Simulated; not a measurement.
# Rb2N2Ag2Se6, PBE: a self-consistent calculation at fixed positions

Program: an electronic-structure code (development build), plane waves with its own PAW datasets. The cell is a known structure type with other elements put in, then strained and with its atoms displaced. It was generated, and needn't be a real material.

## Input

Lengths are in Å, energies in eV and positions fractional. Keys for the starting density, mixing and convergence are left out.

```yaml
crystal:
  lattice:
    - [4.132176, -0.030063, 0.016281]
    - [2.119406, -7.192535, -0.033804]
    - [-0.04186, -0.060808, -10.781263]
  atoms:
    - { symbol: Rb, position: [0.782221, 0.50514, 0.751671] }
    - { symbol: Rb, position: [0.238881, 0.480711, 0.245065] }
    - { symbol: "N", position: [0.989766, 0.004729, 0.005137] }
    - { symbol: "N", position: [0.006992, 0.014061, 0.504155] }
    - { symbol: Ag, position: [0.457392, 0.087649, 0.746695] }
    - { symbol: Ag, position: [0.537367, 0.916466, 0.249649] }
    - { symbol: Se, position: [0.061502, 0.881799, 0.73637] }
    - { symbol: Se, position: [0.935766, 0.127246, 0.243938] }
    - { symbol: Se, position: [0.365057, 0.261119, 0.957639] }
    - { symbol: Se, position: [0.632589, 0.74607, 0.45971] }
    - { symbol: Se, position: [0.643751, 0.755587, 0.046603] }
    - { symbol: Se, position: [0.396665, 0.246413, 0.530249] }
kpoints:
  mp_grid: { grid: [5, 3, 2], shift: [0.0, 0.0, 0.5] }
magnetization:
  spin_polarized: false
scf:
  occupations: { method: fermi_dirac }
  lower_state_search: "off"
hamiltonian:
  pseudopotentials: { kind: paw }
  xc: pbe
basis:
  ecutwfc: 420
```

## Result

- Free energy: -55289.3628 eV per cell, -4607.4469 eV per atom (its zero depends on the PAW datasets)
- Energy extrapolated to zero smearing: -55289.1840 eV per cell
- Valence electrons: 162
- k-points at the start of the run: 15
- Spin: not polarised

Electrons near each atom are the smooth valence density's integral over a sphere (radii in Å: Rb 1.40, N 1.02, Ag 1.40, Se 1.40). The spheres may overlap, only waves up to 11 Å⁻¹ are summed, and the values aren't ionic charges.

| Atom | Electrons |
|---|---|
| Rb 1 | 7.48 |
| Rb 2 | 7.49 |
| N 3 | 4.09 |
| N 4 | 4.11 |
| Ag 5 | 18.12 |
| Ag 6 | 18.16 |
| Se 7 | 14.78 |
| Se 8 | 14.79 |
| Se 9 | 14.70 |
| Se 10 | 14.70 |
| Se 11 | 14.72 |
| Se 12 | 14.68 |

Long-wave Fourier components of the smooth valence density, as its integral over the cell times exp(-iG·r), in electrons:

| h k l | d, Å | Re | Im |
|---|---|---|---|
| 0 0 1 | 10.780 | -1.15 | -1.43 |
| 0 1 0 | 7.177 | 45.0 | -2.17 |
| 0 1 1 | 6.006 | 9.04 | -0.74 |
| 0 1 -1 | 5.942 | -12.0 | -0.71 |
| 0 0 2 | 5.390 | -16.5 | -3.99 |
| 0 1 2 | 4.334 | -22.4 | -4.12 |
| 0 1 -2 | 4.286 | -28.5 | 4.10 |
| 1 1 0 | 3.986 | -35.7 | 1.81 |
| 1 0 0 | 3.955 | -30.8 | 1.82 |
| 1 1 -1 | 3.744 | 13.1 | -0.90 |
| 1 1 1 | 3.733 | -17.1 | 1.57 |
| 1 0 -1 | 3.726 | -12.8 | -1.27 |
| 1 0 1 | 3.700 | 17.2 | 0.88 |
| 0 0 3 | 3.594 | -0.92 | -2.17 |

This state isn't known to be the ground state.
